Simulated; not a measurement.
# Li2Se, PBE: a self-consistent calculation at fixed positions

Program: an electronic-structure code (development build), plane waves with its own PAW datasets. The cell is a slab in vacuum. It was generated, and needn't be a real material.

## Input

Lengths are in Å, energies in eV and positions fractional. Keys for the starting density, mixing and convergence are left out.

```yaml
crystal:
  lattice:
    - [4.23641, 0.0, 0.0]
    - [2.15368, 3.790563, 0.0]
    - [0.0, 0.0, 10.695459]
  atoms:
    - { symbol: Li, position: [0.292941, 0.297864, 0.041135] }
    - { symbol: Li, position: [0.955974, 0.96068, 0.207596] }
    - { symbol: Se, position: [0.291007, 0.301951, 0.285591] }
kpoints:
  mp_grid: { grid: [5, 5, 1], shift: [0.0, 0.5, 0.0] }
magnetization:
  spin_polarized: false
scf:
  occupations: { method: fermi_dirac }
  lower_state_search: "off"
hamiltonian:
  pseudopotentials: { kind: paw }
  xc: pbe
basis:
  ecutwfc: 420
```

## Result

- Free energy: -5879.3179 eV per cell, -1959.7726 eV per atom (its zero depends on the PAW datasets)
- Energy extrapolated to zero smearing: -5879.2832 eV per cell
- Valence electrons: 22
- k-points at the start of the run: 13
- Spin: not polarised

Electrons near each atom are the smooth valence density's integral over a sphere (radii in Å: Li 1.40, Se 1.40). The spheres may overlap, only waves up to 11 Å⁻¹ are summed, and the values aren't ionic charges.

| Atom | Electrons |
|---|---|
| Li 1 | 2.38 |
| Li 2 | 2.64 |
| Se 3 | 14.85 |

Long-wave Fourier components of the smooth valence density, as its integral over the cell times exp(-iG·r), in electrons:

| h k l | d, Å | Re | Im |
|---|---|---|---|
| 0 0 1 | 10.695 | -0.19 | -18.7 |
| 0 0 2 | 5.348 | -12.9 | 3.53 |
| 0 1 0 | 3.791 | -2.63 | -13.1 |
| 1 1 0 | 3.713 | -10.2 | 8.82 |
| 1 0 0 | 3.683 | -1.75 | -13.2 |
| 0 1 1 | 3.573 | -10.4 | 2.93 |
| 0 1 -1 | 3.573 | 12.0 | -1.27 |
| 0 0 3 | 3.565 | 7.15 | 9.47 |
| 1 1 1 | 3.507 | 8.69 | 8.36 |
| 1 1 -1 | 3.507 | -6.59 | -8.73 |
| 1 0 1 | 3.483 | -10.6 | 2.18 |
| 1 0 -1 | 3.483 | 11.9 | -0.44 |
| 0 1 2 | 3.092 | 4.96 | 5.48 |
| 0 1 -2 | 3.092 | -2.57 | 9.72 |

This state isn't known to be the ground state.
